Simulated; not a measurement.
# Co2Se2, LC-ωPBE: a self-consistent calculation at fixed positions

Program: an electronic-structure code (development build), plane waves with its own PAW datasets. The cell is a known structure type with other elements put in, at an estimated volume. It was generated, and needn't be a real material.

## Input

Lengths are in Å, energies in eV and positions fractional. Keys for the starting density, mixing and convergence are left out.

```yaml
crystal:
  lattice:
    - [1.861922, 3.224943, 0.0]
    - [-1.861922, 3.224943, 0.0]
    - [0.0, 0.0, 5.450372]
  atoms:
    - { symbol: Co, position: [0.0, 0.0, 0.0], spin: 3.0 }
    - { symbol: Co, position: [0.0, 0.0, 0.5], spin: -3.0 }
    - { symbol: Se, position: [0.3333, 0.3334, 0.25] }
    - { symbol: Se, position: [0.6666, 0.6667, 0.75] }
kpoints:
  mp_grid: { grid: [6, 6, 4], shift: [0, 0, 0] }
magnetization:
  spin_polarized: true
scf:
  occupations: { method: fermi_dirac }
hamiltonian:
  pseudopotentials: { kind: paw }
  xc: lc_wpbe
basis:
  ecutwfc: 420
```

## Result

- Free energy: -21192.6762 eV per cell, -5298.1691 eV per atom (its zero depends on the PAW datasets)
- Energy extrapolated to zero smearing: -21192.6762 eV per cell
- Valence electrons: 66
- k-points at the start of the run: 47
- Spin: collinear
- Total spin moment of the cell: about 0.0 μB

Electrons near each atom are the smooth valence density's integral over a sphere (radii in Å: Co 1.39, Se 1.40). The spheres may overlap, only waves up to 11 Å⁻¹ are summed, and the values aren't ionic charges. The spin moments are the program's own, from other spheres that don't overlap.

| Atom | Electrons | Spin moment, μB |
|---|---|---|
| Co 1 | 16.39 | 2.44 |
| Co 2 | 16.39 | -2.44 |
| Se 3 | 15.33 | 0.00 |
| Se 4 | 15.33 | 0.00 |

Long-wave Fourier components of the smooth valence density, as its integral over the cell times exp(-iG·r), in electrons:

| h k l | d, Å | Re | Im |
|---|---|---|---|
| 0 1 0 | 3.225 | 14.3 | 0.00 |
| 1 0 0 | 3.225 | 14.3 | 0.00 |
| 1 1 0 | 3.225 | 14.3 | 0.00 |
| 0 1 1 | 2.776 | -17.9 | 0.01 |
| 0 1 -1 | 2.776 | 17.9 | -0.01 |
| 1 0 1 | 2.776 | -17.9 | -0.01 |
| 1 0 -1 | 2.776 | 17.9 | 0.01 |
| 1 1 1 | 2.776 | 17.9 | 0.00 |
| 1 1 -1 | 2.776 | -17.9 | 0.00 |
| 0 0 2 | 2.725 | 3.36 | 0.00 |
| 0 1 2 | 2.082 | 27.8 | 0.00 |
| 0 1 -2 | 2.082 | 27.8 | 0.00 |
| 1 0 2 | 2.082 | 27.8 | 0.00 |
| 1 0 -2 | 2.082 | 27.8 | 0.00 |

This state isn't known to be the ground state.
